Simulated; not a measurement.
# AlO3H6, PBE: a self-consistent calculation at fixed positions

Program: an electronic-structure code (development build), plane waves with its own PAW datasets. The system is an isolated atom, molecule or cluster in a periodic box.

## Input

Lengths are in Å, energies in eV and positions fractional. Keys for the starting density, mixing and convergence are left out.

```yaml
crystal:
  lattice:
    - [15.915103, 0.0, 0.0]
    - [0.0, 15.915103, 0.0]
    - [0.0, 0.0, 15.915103]
  atoms:
    - { symbol: Al, position: [0.5, 0.5, 0.5] }
    - { symbol: O, position: [0.600767314, 0.5, 0.541396907] }
    - { symbol: H, position: [0.616064868, 0.5, 0.600394296] }
    - { symbol: H, position: [0.653121493, 0.5, 0.510191986] }
    - { symbol: O, position: [0.449616343, 0.587267054, 0.541396907] }
    - { symbol: H, position: [0.441967566, 0.600515124, 0.600394296] }
    - { symbol: H, position: [0.423439253, 0.632607103, 0.510191986] }
    - { symbol: O, position: [0.449616343, 0.412732946, 0.541396907] }
    - { symbol: H, position: [0.441967566, 0.399484876, 0.600394296] }
    - { symbol: H, position: [0.423439253, 0.367392897, 0.510191986] }
kpoints:
  mp_grid: { grid: [1, 1, 1], shift: [0.0, 0.0, 0.0] }
magnetization:
  spin_polarized: false
scf:
  occupations: { method: fermi_dirac, width: 0.0943 }
  lower_state_search: "off"
hamiltonian:
  pseudopotentials: { kind: paw }
  xc: pbe
basis:
  ecutwfc: 420
```

## Result

- Free energy: -2330.8725 eV per cell, -233.0872 eV per atom (its zero depends on the PAW datasets)
- Energy extrapolated to zero smearing: -2330.7900 eV per cell
- Valence electrons: 27
- k-points at the start of the run: 1
- Spin: not polarised

Electrons near each atom are the smooth valence density's integral over a sphere (radii in Å: Al 1.40, O 0.95, H 0.66). The spheres may overlap, only waves up to 11 Å⁻¹ are summed, and the values aren't ionic charges.

| Atom | Electrons |
|---|---|
| Al 1 | 3.94 |
| O 2 | 6.09 |
| H 3 | 1.02 |
| H 4 | 1.02 |
| O 5 | 6.09 |
| H 6 | 1.02 |
| H 7 | 1.02 |
| O 8 | 6.09 |
| H 9 | 1.02 |
| H 10 | 1.02 |

Long-wave Fourier components of the smooth valence density, as its integral over the cell times exp(-iG·r), in electrons:

| h k l | d, Å | Re | Im |
|---|---|---|---|
| 0 0 1 | 15.915 | -25.1 | 6.36 |
| 0 1 0 | 15.915 | -23.7 | 0.00 |
| 1 0 0 | 15.915 | -23.7 | -0.31 |
| 0 1 1 | 11.254 | 22.1 | -5.55 |
| 0 1 -1 | 11.254 | 22.1 | 5.55 |
| 1 0 1 | 11.254 | 22.2 | -5.26 |
| 1 0 -1 | 11.254 | 22.0 | 5.83 |
| 1 1 0 | 11.254 | 20.8 | -0.58 |
| 1 -1 0 | 11.254 | 20.8 | -0.58 |
| 1 1 1 | 9.189 | -19.2 | 5.35 |
| 1 1 -1 | 9.189 | -19.5 | -4.27 |
| 1 -1 1 | 9.189 | -19.2 | 5.35 |
| 1 -1 -1 | 9.189 | -19.5 | -4.27 |
| 0 0 2 | 7.958 | 20.4 | -11.1 |

This state isn't known to be the ground state.
